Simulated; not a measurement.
# Pr, r2SCAN: a self-consistent calculation at fixed positions

Program: an electronic-structure code (development build), plane waves with its own PAW datasets. The cell is a known structure type with other elements put in, at an estimated volume. It was generated, and needn't be a real material.

## Input

Lengths are in Å, energies in eV and positions fractional. Keys for the starting density, mixing and convergence are left out.

```yaml
crystal:
  lattice:
    - [0.0, 2.516229, 2.516229]
    - [2.516229, 0.0, 2.516229]
    - [2.516229, 2.516229, 0.0]
  atoms:
    - { symbol: Pr, position: [0.0, 0.0, 0.0] }
kpoints:
  mp_grid: { grid: [6, 6, 6], shift: [0.0, 0.0, 0.0] }
magnetization:
  spin_polarized: false
scf:
  occupations: { method: fermi_dirac, width: 0.1454 }
  lower_state_search: standard
hamiltonian:
  pseudopotentials: { kind: paw }
  xc: r2scan
basis:
  ecutwfc: 500
```

## Result

- Free energy: -6947.5634 eV per cell, -6947.5634 eV per atom (its zero depends on the PAW datasets)
- Energy extrapolated to zero smearing: -6947.3286 eV per cell
- Valence electrons: 13
- k-points at the start of the run: 16
- Spin: not polarised

Electrons near each atom are the smooth valence density's integral over a sphere (radii in Å: Pr 1.40). The spheres may overlap, only waves up to 11 Å⁻¹ are summed, and the values aren't ionic charges.

| Atom | Electrons |
|---|---|
| Pr 1 | 10.49 |

Long-wave Fourier components of the smooth valence density, as its integral over the cell times exp(-iG·r), in electrons:

| h k l | d, Å | Re | Im |
|---|---|---|---|
| 0 1 0 | 2.905 | 5.25 | 0.00 |
| 1 0 0 | 2.905 | 5.25 | 0.00 |
| 1 1 1 | 2.905 | 5.25 | 0.00 |
| 0 0 1 | 2.905 | 5.25 | 0.00 |
| 0 1 1 | 2.516 | 4.14 | 0.00 |
| 1 0 1 | 2.516 | 4.14 | 0.00 |
| 1 1 0 | 2.516 | 4.14 | 0.00 |
| 1 2 1 | 1.779 | 1.62 | 0.00 |
| 2 1 1 | 1.779 | 1.62 | 0.00 |
| 0 1 -1 | 1.779 | 1.62 | 0.00 |
| 1 0 -1 | 1.779 | 1.62 | 0.00 |
| 1 1 2 | 1.779 | 1.62 | 0.00 |
| 1 -1 0 | 1.779 | 1.62 | 0.00 |
| 0 1 2 | 1.517 | 0.56 | 0.00 |

This state isn't known to be the ground state.
